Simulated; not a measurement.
# Tl2Ga2Se4, RPBE with spin-orbit coupling: a self-consistent calculation at fixed positions

Program: an electronic-structure code (development build), plane waves with its own PAW datasets. The cell is strained, with displaced atoms. It was generated, and needn't be a real material.

## Input

Lengths are in Å, energies in eV and positions fractional. Keys for the starting density, mixing and convergence are left out.

```yaml
crystal:
  lattice:
    - [-0.016523, -0.102583, 6.302991]
    - [3.712186, -4.228761, 3.205496]
    - [4.222666, 4.722718, -3.226232]
  atoms:
    - { symbol: Tl, position: [0.207181, 0.040787, 0.029209] }
    - { symbol: Tl, position: [0.745217, 0.987522, 0.989029] }
    - { symbol: Ga, position: [0.712274, 0.528233, 0.487129] }
    - { symbol: Ga, position: [0.272596, 0.490194, 0.493813] }
    - { symbol: Se, position: [0.609639, 0.516182, 0.771605] }
    - { symbol: Se, position: [0.169013, 0.191859, 0.499634] }
    - { symbol: Se, position: [0.320024, 0.490346, 0.145794] }
    - { symbol: Se, position: [0.829637, 0.794418, 0.484069] }
kpoints:
  mp_grid: { grid: [4, 3, 3], shift: [0.5, 0.5, 0.0] }
magnetization:
  noncollinear: true
  spin_orbit: true
scf:
  occupations: { method: methfessel_paxton, width: 0.2755 }
hamiltonian:
  pseudopotentials: { kind: paw_fr }
  xc: rpbe
basis:
  ecutwfc: 420
```

## Result

- Free energy: -52471.2009 eV per cell, -6558.9001 eV per atom (its zero depends on the PAW datasets)
- Energy extrapolated to zero smearing: -52471.2014 eV per cell
- Valence electrons: 116
- k-points at the start of the run: 18
- Spin: spinor wavefunctions, with every site's spin moment under 0.01 μB

Electrons near each atom are the smooth valence density's integral over a sphere (radii in Å: Tl 1.40, Ga 1.40, Se 1.40). The spheres may overlap, only waves up to 11 Å⁻¹ are summed, and the values aren't ionic charges.

| Atom | Electrons |
|---|---|
| Tl 1 | 11.18 |
| Tl 2 | 11.18 |
| Ga 3 | 12.20 |
| Ga 4 | 12.35 |
| Se 5 | 15.20 |
| Se 6 | 15.06 |
| Se 7 | 14.95 |
| Se 8 | 15.16 |

Long-wave Fourier components of the smooth valence density, as its integral over the cell times exp(-iG·r), in electrons:

| h k l | d, Å | Re | Im |
|---|---|---|---|
| 0 0 1 | 6.253 | -19.8 | -1.27 |
| 0 1 0 | 5.560 | -21.1 | 0.43 |
| 1 1 -1 | 5.198 | 2.80 | 1.13 |
| 1 0 0 | 5.051 | -4.93 | -3.53 |
| 1 0 -1 | 4.931 | 7.48 | 1.09 |
| 1 1 0 | 4.918 | -3.26 | 2.05 |
| 0 1 -1 | 4.399 | 22.2 | -0.75 |
| 0 1 1 | 3.947 | 18.9 | -5.73 |
| 1 1 -2 | 3.454 | -32.7 | 8.61 |
| 1 0 1 | 3.363 | -26.4 | -10.6 |
| 1 0 -2 | 3.258 | 37.2 | -6.39 |
| 1 1 1 | 3.214 | 32.0 | 11.5 |
| 1 2 -1 | 3.201 | 32.8 | -0.12 |
| 2 1 -1 | 3.150 | 12.8 | 0.31 |

This state isn't known to be the ground state.
